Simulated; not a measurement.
# Cr4N2, a composed functional: a self-consistent calculation at fixed positions

Program: an electronic-structure code (development build), plane waves with its own PAW datasets. The cell is a known structure type with other elements put in, at an estimated volume. It was generated, and needn't be a real material.

## Input

Lengths are in Å, energies in eV and positions fractional. Keys for the starting density, mixing and convergence are left out.

```yaml
crystal:
  lattice:
    - [2.969396, 0.0, 0.0]
    - [0.0, 4.792658, 0.0]
    - [0.0, 0.0, 4.520745]
  atoms:
    - { symbol: Cr, position: [0.0, 0.325, 0.261], spin: 3.0 }
    - { symbol: Cr, position: [0.5, 0.175, 0.761], spin: 3.0 }
    - { symbol: Cr, position: [0.0, 0.675, 0.739], spin: 3.0 }
    - { symbol: Cr, position: [0.5, 0.825, 0.239], spin: 3.0 }
    - { symbol: "N", position: [0.0, 0.0, 0.0] }
    - { symbol: "N", position: [0.5, 0.5, 0.5] }
kpoints:
  mp_grid: { grid: [6, 4, 4], shift: [0, 0, 0] }
magnetization:
  spin_polarized: true
scf:
  occupations: { method: methfessel_paxton, width: 0.0136 }
hamiltonian:
  pseudopotentials: { kind: paw }
  xc:
    exchange: hjs_pbesol
    correlation: pbesol
    exx: { coeff: 0.297, omega: 0.206 }
basis:
  ecutwfc: 420
```

## Result

- Free energy: -14193.0495 eV per cell, -2365.5082 eV per atom (its zero depends on the PAW datasets)
- Energy extrapolated to zero smearing: -14193.0495 eV per cell
- Valence electrons: 66
- k-points at the start of the run: 36
- Spin: collinear
- Total spin moment of the cell: about 0.8 μB

Electrons near each atom are the smooth valence density's integral over a sphere (radii in Å: Cr 1.40, N 1.02). The spheres may overlap, only waves up to 11 Å⁻¹ are summed, and the values aren't ionic charges. The spin moments are the program's own, from other spheres that don't overlap.

| Atom | Electrons | Spin moment, μB |
|---|---|---|
| Cr 1 | 13.93 | 2.63 |
| Cr 2 | 13.91 | -2.29 |
| Cr 3 | 13.93 | 2.60 |
| Cr 4 | 13.92 | -2.42 |
| N 5 | 5.18 | 0.13 |
| N 6 | 5.19 | -0.15 |

Long-wave Fourier components of the smooth valence density, as its integral over the cell times exp(-iG·r), in electrons:

| h k l | d, Å | Re | Im |
|---|---|---|---|
| 0 1 0 | 4.793 | -0.03 | 0.01 |
| 0 1 1 | 3.289 | 8.32 | 0.00 |
| 0 1 -1 | 3.289 | 8.38 | 0.02 |
| 1 0 0 | 2.969 | 0.03 | 0.00 |
| 1 1 0 | 2.524 | -9.14 | 0.00 |
| 1 -1 0 | 2.524 | -9.14 | 0.00 |
| 1 0 1 | 2.482 | 3.40 | 0.00 |
| 1 0 -1 | 2.482 | 3.40 | 0.00 |
| 0 2 0 | 2.396 | -13.1 | 0.01 |
| 0 0 2 | 2.260 | -24.6 | -0.02 |
| 1 1 1 | 2.204 | -26.1 | 0.00 |
| 1 1 -1 | 2.204 | 26.1 | 0.00 |
| 1 -1 1 | 2.204 | 26.1 | 0.00 |
| 1 -1 -1 | 2.204 | -26.1 | 0.00 |

This state isn't known to be the ground state.
